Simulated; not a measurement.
# Mn2Ti2O6, PBE with on-site exact exchange: a self-consistent calculation at fixed positions

Program: an electronic-structure code (development build), plane waves with its own PAW datasets. The cell is a known structure type with other elements put in, at an estimated volume. It was generated, and needn't be a real material.

## Input

Lengths are in Å, energies in eV and positions fractional. Keys for the starting density, mixing and convergence are left out.

```yaml
crystal:
  lattice:
    - [0.0, -2.82449948, 4.12075927]
    - [2.33192113, -1.59371457, -4.12075927]
    - [3.01955726, 1.59371457, 4.12075927]
  symmetry: { detect: false, time_reversal: true }
  atoms:
    - { symbol: Mn, position: [0.6383, 0.3617, 0.0851], spin: 4.5 }
    - { symbol: Mn, position: [0.3617, 0.6383, 0.9149], spin: 4.5 }
    - { symbol: Ti, position: [0.8488, 0.1512, 0.4536], spin: 1.0 }
    - { symbol: Ti, position: [0.1512, 0.8488, 0.5464], spin: 1.0 }
    - { symbol: O, position: [0.04, 0.557, 0.744] }
    - { symbol: O, position: [0.443, 0.227, 0.744] }
    - { symbol: O, position: [0.773, 0.96, 0.744] }
    - { symbol: O, position: [0.96, 0.443, 0.256] }
    - { symbol: O, position: [0.557, 0.773, 0.256] }
    - { symbol: O, position: [0.227, 0.04, 0.256] }
kpoints:
  mp_grid: { grid: [5, 5, 4], shift: [0.5, 0.5, 0.0] }
magnetization:
  spin_polarized: true
scf:
  occupations: { method: fermi_dirac }
  lower_state_search: standard
hamiltonian:
  pseudopotentials: { kind: paw }
  xc: pbe
  hubbard:
    projectors: all-electron-ortho-atomic
    sites:
      - { species: Mn, l: d, exx: { coeff: 0.17 } }
      - { species: Ti, l: d, exx: { coeff: 0.19 } }
basis:
  ecutwfc: 420
```

## Result

- Free energy: -16197.0404 eV per cell, -1619.7040 eV per atom (its zero depends on the PAW datasets)
- Energy extrapolated to zero smearing: -16197.0401 eV per cell
- Valence electrons: 90
- k-points at the start of the run: 51
- Spin: collinear
- Total spin moment of the cell: about 0.0 μB

Electrons near each atom are the smooth valence density's integral over a sphere (radii in Å: Mn 1.40, Ti 1.40, O 0.95). The spheres may overlap, only waves up to 11 Å⁻¹ are summed, and the values aren't ionic charges. The spin moments are the program's own, from other spheres that don't overlap.

| Atom | Electrons | Spin moment, μB |
|---|---|---|
| Mn 1 | 14.75 | 3.87 |
| Mn 2 | 14.75 | -3.87 |
| Ti 3 | 12.17 | -0.02 |
| Ti 4 | 12.17 | 0.02 |
| O 5 | 5.85 | 0.00 |
| O 6 | 5.85 | 0.00 |
| O 7 | 5.85 | 0.00 |
| O 8 | 5.85 | 0.00 |
| O 9 | 5.85 | 0.00 |
| O 10 | 5.85 | 0.00 |

Long-wave Fourier components of the smooth valence density, as its integral over the cell times exp(-iG·r), in electrons:

| h k l | d, Å | Re | Im |
|---|---|---|---|
| 0 0 1 | 4.508 | 2.56 | 0.00 |
| 1 0 0 | 4.121 | -3.45 | 0.00 |
| 0 1 0 | 4.121 | -3.45 | 0.00 |
| 1 -1 1 | 4.121 | -3.45 | 0.00 |
| 0 1 -1 | 3.644 | -13.0 | 0.00 |
| 1 0 1 | 3.644 | -13.0 | 0.00 |
| 1 -1 0 | 3.644 | -13.0 | 0.00 |
| 1 0 -1 | 2.664 | -25.2 | 0.00 |
| 0 1 1 | 2.664 | -25.2 | 0.00 |
| 1 -1 2 | 2.664 | -25.2 | 0.00 |
| 1 1 0 | 2.498 | 19.4 | 0.00 |
| 2 -1 1 | 2.498 | 19.4 | 0.00 |
| 1 -2 1 | 2.498 | 19.4 | 0.00 |
| 1 -1 -1 | 2.293 | 5.56 | 0.00 |

This state isn't known to be the ground state.
